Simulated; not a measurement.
# Ag3Fe3Te6S, r2SCAN: a self-consistent calculation at fixed positions

Program: an electronic-structure code (development build), plane waves with its own PAW datasets. The cell is a crystal's, with a point defect. It was generated, and needn't be a real material.

## Input

Lengths are in Å, energies in eV and positions fractional. Keys for the starting density, mixing and convergence are left out.

```yaml
crystal:
  lattice:
    - [3.782207, 6.93904, 0.207602]
    - [-3.818757, 6.960142, 0.093983]
    - [0.085064, 0.130361, 5.839951]
  atoms:
    - { symbol: Ag, position: [0.009131, 0.98261, 0.018139] }
    - { symbol: Fe, position: [0.513948, 0.488465, 0.435113] }
    - { symbol: Fe, position: [0.019328, 0.503199, 0.518688] }
    - { symbol: Fe, position: [0.483398, 0.008583, 0.512973] }
    - { symbol: Te, position: [0.182941, 0.673389, 0.718295] }
    - { symbol: Te, position: [0.164262, 0.151124, 0.718243] }
    - { symbol: Te, position: [0.667594, 0.138157, 0.714089] }
    - { symbol: Te, position: [0.817498, 0.337059, 0.224811] }
    - { symbol: Te, position: [0.353084, 0.823721, 0.265218] }
    - { symbol: Te, position: [0.834466, 0.839998, 0.259518] }
    - { symbol: Ag, position: [0.332472, 0.362877, 0.273522] }
    - { symbol: Ag, position: [0.647969, 0.666755, 0.749893] }
    - { symbol: S, position: [0.515516, 0.441843, 0.942073] }
kpoints:
  mp_grid: { grid: [3, 3, 3], shift: [0.0, 0.5, 0.5] }
magnetization:
  spin_polarized: false
scf:
  occupations: { method: methfessel_paxton, width: 0.1645 }
  lower_state_search: "off"
hamiltonian:
  pseudopotentials: { kind: paw }
  xc: r2scan
basis:
  ecutwfc: 500
```

## Result

- Free energy: -79135.7586 eV per cell, -6087.3660 eV per atom (its zero depends on the PAW datasets)
- Energy extrapolated to zero smearing: -79135.7595 eV per cell
- Valence electrons: 207
- k-points at the start of the run: 14
- Spin: not polarised

Electrons near each atom are the smooth valence density's integral over a sphere (radii in Å: Ag 1.40, Fe 1.40, Te 1.40, S 1.32). The spheres may overlap, only waves up to 11 Å⁻¹ are summed, and the values aren't ionic charges.

| Atom | Electrons |
|---|---|
| Ag 1 | 18.30 |
| Fe 2 | 15.95 |
| Fe 3 | 15.42 |
| Fe 4 | 15.70 |
| Te 5 | 14.10 |
| Te 6 | 14.14 |
| Te 7 | 14.13 |
| Te 8 | 14.19 |
| Te 9 | 14.13 |
| Te 10 | 14.11 |
| Ag 11 | 18.11 |
| Ag 12 | 17.94 |
| S 13 | 5.36 |

Long-wave Fourier components of the smooth valence density, as its integral over the cell times exp(-iG·r), in electrons:

| h k l | d, Å | Re | Im |
|---|---|---|---|
| 1 1 0 | 6.944 | 10.5 | 3.39 |
| 0 1 0 | 6.684 | -4.92 | 3.16 |
| 1 0 0 | 6.648 | -11.0 | -2.64 |
| 0 0 1 | 5.834 | -31.9 | -3.61 |
| 1 1 1 | 4.567 | 42.7 | -14.3 |
| 1 0 1 | 4.491 | 23.0 | 9.77 |
| 0 1 -1 | 4.406 | 27.4 | -5.34 |
| 0 1 1 | 4.385 | 16.0 | 9.51 |
| 1 1 -1 | 4.373 | 24.6 | 4.60 |
| 1 0 -1 | 4.286 | 28.0 | 4.95 |
| 1 2 0 | 3.965 | 3.94 | -2.15 |
| 2 1 0 | 3.942 | 4.65 | 5.60 |
| 1 -1 0 | 3.799 | 11.6 | 0.62 |
| 2 2 0 | 3.472 | -1.07 | -0.36 |

This state isn't known to be the ground state.
